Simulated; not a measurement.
# RuSr2H6, HSE06: a self-consistent calculation at fixed positions

Program: an electronic-structure code (development build), plane waves with its own PAW datasets. The cell is strained, with displaced atoms. It was generated, and needn't be a real material.

## Input

Lengths are in Å, energies in eV and positions fractional. Keys for the starting density, mixing and convergence are left out.

```yaml
crystal:
  lattice:
    - [-0.019592, 3.767087, 3.800617]
    - [3.80644, -0.031376, 3.8124]
    - [3.764394, 3.736825, 0.01067]
  atoms:
    - { symbol: Ru, position: [0.003681, 0.995158, 0.001063] }
    - { symbol: Sr, position: [0.245669, 0.24984, 0.253049] }
    - { symbol: Sr, position: [0.739864, 0.757744, 0.74502] }
    - { symbol: H, position: [0.776051, 0.236871, 0.219923] }
    - { symbol: H, position: [0.202451, 0.795825, 0.226594] }
    - { symbol: H, position: [0.229846, 0.788065, 0.766131] }
    - { symbol: H, position: [0.790704, 0.209756, 0.788468] }
    - { symbol: H, position: [0.218146, 0.22016, 0.779121] }
    - { symbol: H, position: [0.781924, 0.758998, 0.229995] }
kpoints:
  mp_grid: { grid: [3, 2, 3], shift: [0, 0, 0] }
magnetization:
  spin_polarized: false
scf:
  occupations: { method: fermi_dirac }
hamiltonian:
  pseudopotentials: { kind: paw }
  xc: hse06
basis:
  ecutwfc: 420
```

## Result

The hybrid ran on the mesh above. Its free energy and density were then corrected to a 4×4×4 mesh, by adding the change that a PBE run showed between the two meshes.

- Free energy: -13075.4282 eV per cell, -1452.8254 eV per atom (its zero depends on the PAW datasets)
- Valence electrons: 42
- k-points at the start of the run: 10
- Spin: not polarised

Electrons near each atom are the smooth valence density's integral over a sphere (radii in Å: Ru 1.40, Sr 1.40, H 0.66). The spheres may overlap, only waves up to 11 Å⁻¹ are summed, and the values aren't ionic charges.

| Atom | Electrons |
|---|---|
| Ru 1 | 15.86 |
| Sr 2 | 8.02 |
| Sr 3 | 8.02 |
| H 4 | 0.68 |
| H 5 | 0.75 |
| H 6 | 0.71 |
| H 7 | 0.74 |
| H 8 | 0.71 |
| H 9 | 0.69 |

Long-wave Fourier components of the smooth valence density, as its integral over the cell times exp(-iG·r), in electrons:

| h k l | d, Å | Re | Im |
|---|---|---|---|
| 0 1 0 | 4.407 | 13.9 | 0.38 |
| 1 0 0 | 4.389 | 13.5 | -0.30 |
| 1 1 1 | 4.358 | 13.7 | 0.00 |
| 0 0 1 | 4.342 | 13.1 | -0.11 |
| 1 1 0 | 3.801 | 1.63 | -0.43 |
| 0 1 1 | 3.795 | 1.62 | 0.52 |
| 1 0 1 | 3.767 | 1.74 | -0.92 |
| 1 -1 0 | 2.696 | 15.6 | -0.11 |
| 1 2 1 | 2.693 | 15.5 | 0.25 |
| 1 0 -1 | 2.678 | 15.4 | 0.28 |
| 0 1 -1 | 2.676 | 15.4 | -0.24 |
| 2 1 1 | 2.675 | 15.4 | 0.27 |
| 1 1 2 | 2.652 | 15.2 | 0.35 |
| 0 2 1 | 2.301 | 6.79 | 0.42 |

This state isn't known to be the ground state.
